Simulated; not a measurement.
# O8, BLYP: a self-consistent calculation at fixed positions

Program: an electronic-structure code (development build), plane waves with its own PAW datasets. The cell matches entry 9017889 of the Crystallography Open Database, at 1.031 times its volume per atom.

## Input

Lengths are in Å, energies in eV and positions fractional. Keys for the starting density, mixing and convergence are left out.

```yaml
crystal:
  lattice:
    - [4.02602959, 2.84549871, 0.0]
    - [4.02602959, -2.84549871, 0.0]
    - [1.66116911, 0.0, -3.36111338]
  atoms:
    - { symbol: O, position: [0.826, 0.826, 0.826] }
    - { symbol: O, position: [0.174, 0.174, 0.174] }
    - { symbol: O, position: [0.248, 0.248, 0.814] }
    - { symbol: O, position: [0.752, 0.752, 0.186] }
    - { symbol: O, position: [0.3029, 0.7691, 0.819] }
    - { symbol: O, position: [0.2309, 0.6971, 0.181] }
    - { symbol: O, position: [0.6971, 0.2309, 0.181] }
    - { symbol: O, position: [0.7691, 0.3029, 0.819] }
kpoints:
  mp_grid: { grid: [4, 4, 5], shift: [0.0, 0.0, 0.5] }
magnetization:
  spin_polarized: false
scf:
  occupations: { method: fermi_dirac }
  lower_state_search: "off"
hamiltonian:
  pseudopotentials: { kind: paw }
  xc: blyp
basis:
  ecutwfc: 420
```

## Result

- Free energy: -4533.3000 eV per cell, -566.6625 eV per atom (its zero depends on the PAW datasets)
- Energy extrapolated to zero smearing: -4533.2666 eV per cell
- Valence electrons: 48
- k-points at the start of the run: 27
- Spin: not polarised

Electrons near each atom are the smooth valence density's integral over a sphere (radii in Å: O 0.95). The spheres may overlap, only waves up to 11 Å⁻¹ are summed, and the values aren't ionic charges.

| Atom | Electrons |
|---|---|
| O 1 | 5.92 |
| O 2 | 5.92 |
| O 3 | 5.91 |
| O 4 | 5.91 |
| O 5 | 5.89 |
| O 6 | 5.89 |
| O 7 | 5.89 |
| O 8 | 5.89 |

Long-wave Fourier components of the smooth valence density, as its integral over the cell times exp(-iG·r), in electrons:

| h k l | d, Å | Re | Im |
|---|---|---|---|
| 0 1 0 | 4.469 | 2.69 | 0.00 |
| 1 0 0 | 4.469 | 2.69 | 0.00 |
| 1 1 0 | 3.609 | 2.07 | 0.00 |
| 0 0 1 | 3.361 | 14.6 | 0.00 |
| 1 1 1 | 3.293 | 1.69 | 0.00 |
| 0 1 1 | 3.130 | 1.85 | 0.00 |
| 1 0 1 | 3.130 | 1.85 | 0.00 |
| 1 -1 0 | 2.845 | 0.36 | 0.00 |
| 0 1 -1 | 2.390 | 0.24 | 0.00 |
| 1 0 -1 | 2.390 | 0.24 | 0.00 |
| 1 2 1 | 2.341 | -10.0 | 0.00 |
| 2 1 1 | 2.341 | -10.0 | 0.00 |
| 0 2 0 | 2.235 | -21.8 | 0.00 |
| 2 0 0 | 2.235 | -21.8 | 0.00 |

This state isn't known to be the ground state.
